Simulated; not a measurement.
# S2C4SnH12, a composed functional: a self-consistent calculation at fixed positions

Program: an electronic-structure code (development build), plane waves with its own PAW datasets. The system is an isolated atom, molecule or cluster in a periodic box.

## Input

Lengths are in Å, energies in eV and positions fractional. Keys for the starting density, mixing and convergence are left out.

```yaml
crystal:
  lattice:
    - [15.142286, 0.0, 0.0]
    - [0.0, 15.419402, 0.0]
    - [0.0, 0.0, 13.833778]
  atoms:
    - { symbol: S, position: [0.618595102, 0.461550654, 0.636917248] }
    - { symbol: S, position: [0.660717545, 0.563635552, 0.542888732] }
    - { symbol: C, position: [0.554087659, 0.619405995, 0.540633107] }
    - { symbol: C, position: [0.61806065, 0.374753378, 0.549891716] }
    - { symbol: Sn, position: [0.469684073, 0.564286991, 0.437736234] }
    - { symbol: C, position: [0.386509006, 0.466376962, 0.502953825] }
    - { symbol: C, position: [0.371136781, 0.490605291, 0.610691004] }
    - { symbol: H, position: [0.523221432, 0.619724627, 0.61510561] }
    - { symbol: H, position: [0.565689297, 0.682842537, 0.528157687] }
    - { symbol: H, position: [0.61981173, 0.317157463, 0.578518667] }
    - { symbol: H, position: [0.55909773, 0.382515259, 0.505498153] }
    - { symbol: H, position: [0.677038293, 0.382872014, 0.501325863] }
    - { symbol: H, position: [0.534484519, 0.512132977, 0.353509968] }
    - { symbol: H, position: [0.412476673, 0.641535803, 0.379611419] }
    - { symbol: H, position: [0.413241369, 0.407389183, 0.495175846] }
    - { symbol: H, position: [0.322961707, 0.466202547, 0.467075908] }
    - { symbol: H, position: [0.343249817, 0.553013229, 0.613913319] }
    - { symbol: H, position: [0.43451418, 0.491209227, 0.646490032] }
    - { symbol: H, position: [0.330053792, 0.442767543, 0.644351881] }
kpoints:
  mp_grid: { grid: [1, 1, 1], shift: [0.0, 0.0, 0.0] }
magnetization:
  spin_polarized: false
scf:
  occupations: { method: gaussian, width: 0.0298 }
  lower_state_search: "off"
hamiltonian:
  pseudopotentials: { kind: paw }
  xc: { exchange: { rpw86: 0.77, pbe: 0.23 }, correlation: lda }
basis:
  ecutwfc: 420
```

## Result

- Free energy: -9214.8431 eV per cell, -484.9917 eV per atom (its zero depends on the PAW datasets)
- Energy extrapolated to zero smearing: -9214.8431 eV per cell
- Valence electrons: 54
- k-points at the start of the run: 1
- Spin: not polarised

Electrons near each atom are the smooth valence density's integral over a sphere (radii in Å: S 1.32, C 1.06, Sn 1.40, H 0.66). The spheres may overlap, only waves up to 11 Å⁻¹ are summed, and the values aren't ionic charges.

| Atom | Electrons |
|---|---|
| S 1 | 5.54 |
| S 2 | 5.50 |
| C 3 | 4.42 |
| C 4 | 4.63 |
| Sn 5 | 12.66 |
| C 6 | 4.53 |
| C 7 | 4.68 |
| H 8 | 0.84 |
| H 9 | 1.00 |
| H 10 | 1.05 |
| H 11 | 0.89 |
| H 12 | 0.84 |
| H 13 | 0.69 |
| H 14 | 0.70 |
| H 15 | 1.01 |
| H 16 | 0.90 |
| H 17 | 0.94 |
| H 18 | 0.91 |
| H 19 | 0.92 |

Long-wave Fourier components of the smooth valence density, as its integral over the cell times exp(-iG·r), in electrons:

| h k l | d, Å | Re | Im |
|---|---|---|---|
| 0 1 0 | 15.419 | -46.2 | 4.48 |
| 1 0 0 | 15.142 | -41.8 | 3.56 |
| 0 0 1 | 13.834 | -45.8 | 7.31 |
| 1 1 0 | 10.804 | 36.7 | -6.56 |
| 1 -1 0 | 10.804 | 34.5 | 3.54 |
| 0 1 1 | 10.297 | 42.1 | -10.5 |
| 0 1 -1 | 10.297 | 35.6 | 2.16 |
| 1 0 1 | 10.213 | 31.8 | -6.63 |
| 1 0 -1 | 10.213 | 39.4 | 0.44 |
| 1 1 1 | 8.515 | -30.7 | 8.60 |
| 1 1 -1 | 8.515 | -30.8 | 2.96 |
| 1 -1 1 | 8.515 | -23.9 | -0.35 |
| 1 -1 -1 | 8.515 | -34.9 | -6.47 |
| 0 2 0 | 7.710 | 27.9 | -7.29 |

This state isn't known to be the ground state.
